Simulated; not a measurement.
# Pb2Rh2, r2SCAN: a self-consistent calculation at fixed positions

Program: an electronic-structure code (development build), plane waves with its own PAW datasets. The cell is a known structure type with other elements put in, at an estimated volume. It was generated, and needn't be a real material.

## Input

Lengths are in Å, energies in eV and positions fractional. Keys for the starting density, mixing and convergence are left out.

```yaml
crystal:
  lattice:
    - [2.89075379, 2.88967195, 0.0]
    - [2.89075379, -2.88967195, 0.0]
    - [0.0, 0.0, -5.14506037]
  atoms:
    - { symbol: Pb, position: [0.25, 0.75, 0.236] }
    - { symbol: Pb, position: [0.75, 0.25, 0.764] }
    - { symbol: Rh, position: [0.25, 0.25, 0.0] }
    - { symbol: Rh, position: [0.75, 0.75, 0.0] }
kpoints:
  mp_grid: { grid: [5, 5, 4], shift: [0.0, 0.0, 0.5] }
magnetization:
  spin_polarized: false
scf:
  occupations: { method: fermi_dirac }
  lower_state_search: "off"
hamiltonian:
  pseudopotentials: { kind: paw }
  xc: r2scan
basis:
  ecutwfc: 500
```

## Result

- Free energy: -36667.6440 eV per cell, -9166.9110 eV per atom (its zero depends on the PAW datasets)
- Energy extrapolated to zero smearing: -36667.6130 eV per cell
- Valence electrons: 62
- k-points at the start of the run: 18
- Spin: not polarised

Electrons near each atom are the smooth valence density's integral over a sphere (radii in Å: Pb 1.40, Rh 1.40). The spheres may overlap, only waves up to 11 Å⁻¹ are summed, and the values aren't ionic charges.

| Atom | Electrons |
|---|---|
| Pb 1 | 12.70 |
| Pb 2 | 12.70 |
| Rh 3 | 17.01 |
| Rh 4 | 17.01 |

Long-wave Fourier components of the smooth valence density, as its integral over the cell times exp(-iG·r), in electrons:

| h k l | d, Å | Re | Im |
|---|---|---|---|
| 0 0 1 | 5.145 | 30.8 | 0.00 |
| 0 1 1 | 3.200 | 15.9 | 0.00 |
| 0 1 -1 | 3.200 | -15.9 | 0.00 |
| 1 0 1 | 3.200 | -15.9 | 0.00 |
| 1 0 -1 | 3.200 | 15.9 | 0.00 |
| 1 1 0 | 2.891 | -6.56 | 0.00 |
| 1 -1 0 | 2.890 | 6.56 | 0.00 |
| 0 0 2 | 2.572 | 6.09 | 0.00 |
| 1 1 1 | 2.520 | -17.1 | 0.00 |
| 1 1 -1 | 2.520 | -17.1 | 0.00 |
| 1 -1 1 | 2.519 | 17.1 | 0.00 |
| 1 -1 -1 | 2.519 | 17.1 | 0.00 |
| 0 1 2 | 2.177 | 1.78 | 0.00 |
| 0 1 -2 | 2.177 | -1.78 | 0.00 |

This state isn't known to be the ground state.
